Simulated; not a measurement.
# Co2Eu4H2, PBE: a self-consistent calculation at fixed positions

Program: an electronic-structure code (development build), plane waves with its own PAW datasets. The cell is a known structure type with other elements put in, at an estimated volume. It was generated, and needn't be a real material.

## Input

Lengths are in Å, energies in eV and positions fractional. Keys for the starting density, mixing and convergence are left out.

```yaml
crystal:
  lattice:
    - [7.79430652, 0.0, 0.0]
    - [-1.94857663, 3.37503506, 0.0]
    - [-1.94857663, 1.12500702, 5.99175979]
  atoms:
    - { symbol: Co, position: [0.0, 0.0, 0.0] }
    - { symbol: Co, position: [0.5, 0.0, 0.0] }
    - { symbol: Eu, position: [0.20255, 0.5949, 0.2153] }
    - { symbol: Eu, position: [0.70255, 0.5949, 0.2153] }
    - { symbol: Eu, position: [0.29745, 0.4051, 0.7847] }
    - { symbol: Eu, position: [0.79745, 0.4051, 0.7847] }
    - { symbol: H, position: [0.25, 0.5, 0.5] }
    - { symbol: H, position: [0.75, 0.5, 0.5] }
kpoints:
  mp_grid: { grid: [3, 5, 3], shift: [0.5, 0.5, 0.5] }
magnetization:
  spin_polarized: true
scf:
  occupations: { method: fermi_dirac, width: 0.116 }
hamiltonian:
  pseudopotentials: { kind: paw }
  xc: pbe
basis:
  ecutwfc: 420
```

## Result

- Free energy: -45343.7036 eV per cell, -5667.9630 eV per atom (its zero depends on the PAW datasets)
- Energy extrapolated to zero smearing: -45343.4138 eV per cell
- Valence electrons: 104
- k-points at the start of the run: 23
- Spin: collinear
- Total spin moment of the cell: about 26.5 μB

Electrons near each atom are the smooth valence density's integral over a sphere (radii in Å: Co 1.39, Eu 1.40, H 0.66). The spheres may overlap, only waves up to 11 Å⁻¹ are summed, and the values aren't ionic charges. The spin moments are the program's own, from other spheres that don't overlap.

| Atom | Electrons | Spin moment, μB |
|---|---|---|
| Co 1 | 17.02 | -0.66 |
| Co 2 | 17.02 | -0.66 |
| Eu 3 | 15.21 | 5.67 |
| Eu 4 | 15.21 | 5.67 |
| Eu 5 | 15.21 | 5.67 |
| Eu 6 | 15.21 | 5.67 |
| H 7 | 0.88 | 0.01 |
| H 8 | 0.88 | 0.01 |

Long-wave Fourier components of the smooth valence density, as its integral over the cell times exp(-iG·r), in electrons:

| h k l | d, Å | Re | Im |
|---|---|---|---|
| 0 0 1 | 5.992 | 42.1 | 0.00 |
| 0 1 0 | 3.317 | -9.93 | 0.00 |
| 2 -1 -1 | 3.317 | -9.92 | 0.00 |
| 2 0 0 | 3.317 | -9.92 | 0.00 |
| 2 0 -1 | 3.160 | 42.8 | 0.00 |
| 0 1 1 | 3.160 | 42.8 | 0.00 |
| 2 -1 0 | 3.160 | 42.8 | 0.00 |
| 0 0 2 | 2.996 | -7.98 | 0.00 |
| 0 1 -1 | 2.699 | -0.09 | 0.00 |
| 2 -1 -2 | 2.699 | -0.09 | 0.00 |
| 2 0 1 | 2.699 | -0.09 | 0.00 |
| 2 0 -2 | 2.461 | 52.2 | 0.00 |
| 0 1 2 | 2.461 | 52.2 | 0.00 |
| 2 -1 1 | 2.461 | 52.2 | 0.00 |

This state isn't known to be the ground state.
